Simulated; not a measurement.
# Li2Rh2Sn8, PBE: a self-consistent calculation at fixed positions

Program: an electronic-structure code (development build), plane waves with its own PAW datasets. The cell is strained, with displaced atoms. It was generated, and needn't be a real material.

## Input

Lengths are in Å, energies in eV and positions fractional. Keys for the starting density, mixing and convergence are left out.

```yaml
crystal:
  lattice:
    - [-0.036774, 6.594213, 0.005307]
    - [6.657606, -0.036774, 0.208191]
    - [3.130837, 3.274142, -5.659107]
  atoms:
    - { symbol: Li, position: [0.990168, 0.993637, 0.01053] }
    - { symbol: Li, position: [0.502364, 0.502424, 0.996858] }
    - { symbol: Rh, position: [0.25483, 0.253774, 0.49253] }
    - { symbol: Rh, position: [0.751844, 0.741588, 0.499337] }
    - { symbol: Sn, position: [0.715684, 0.531302, 0.259993] }
    - { symbol: Sn, position: [0.519079, 0.015715, 0.27499] }
    - { symbol: Sn, position: [0.028051, 0.200306, 0.266596] }
    - { symbol: Sn, position: [0.205397, 0.706257, 0.266331] }
    - { symbol: Sn, position: [0.792064, 0.291185, 0.739385] }
    - { symbol: Sn, position: [0.977824, 0.798147, 0.722355] }
    - { symbol: Sn, position: [0.471396, 0.970268, 0.737921] }
    - { symbol: Sn, position: [0.291278, 0.478858, 0.731901] }
kpoints:
  mp_grid: { grid: [3, 3, 3], shift: [0.5, 0.5, 0.0] }
magnetization:
  spin_polarized: false
scf:
  occupations: { method: fermi_dirac }
  lower_state_search: "off"
hamiltonian:
  pseudopotentials: { kind: paw }
  xc: pbe
basis:
  ecutwfc: 420
```

## Result

- Free energy: -61412.9098 eV per cell, -5117.7425 eV per atom (its zero depends on the PAW datasets)
- Energy extrapolated to zero smearing: -61412.8568 eV per cell
- Valence electrons: 152
- k-points at the start of the run: 14
- Spin: not polarised

Electrons near each atom are the smooth valence density's integral over a sphere (radii in Å: Li 1.40, Rh 1.40, Sn 1.40). The spheres may overlap, only waves up to 11 Å⁻¹ are summed, and the values aren't ionic charges.

| Atom | Electrons |
|---|---|
| Li 1 | 2.83 |
| Li 2 | 2.82 |
| Rh 3 | 16.25 |
| Rh 4 | 16.30 |
| Sn 5 | 12.25 |
| Sn 6 | 12.26 |
| Sn 7 | 12.24 |
| Sn 8 | 12.26 |
| Sn 9 | 12.23 |
| Sn 10 | 12.26 |
| Sn 11 | 12.23 |
| Sn 12 | 12.24 |

Long-wave Fourier components of the smooth valence density, as its integral over the cell times exp(-iG·r), in electrons:

| h k l | d, Å | Re | Im |
|---|---|---|---|
| 0 1 0 | 5.919 | -0.17 | 1.88 |
| 0 0 1 | 5.757 | -34.8 | -0.91 |
| 1 0 0 | 5.727 | 0.48 | -0.75 |
| 1 0 1 | 5.717 | -0.89 | 0.11 |
| 0 1 1 | 5.608 | 0.32 | -1.24 |
| 1 -1 0 | 4.708 | 7.33 | -0.78 |
| 1 1 1 | 4.655 | 7.28 | 1.01 |
| 1 -1 1 | 3.723 | -19.4 | -0.42 |
| 1 1 0 | 3.703 | -18.4 | -0.88 |
| 1 -1 -1 | 3.571 | -17.8 | 2.49 |
| 1 1 2 | 3.543 | -17.2 | -0.79 |
| 0 1 -1 | 3.418 | -0.15 | -0.54 |
| 0 2 1 | 3.324 | -2.62 | 0.89 |
| 1 0 -1 | 3.320 | 0.26 | 1.45 |

This state isn't known to be the ground state.
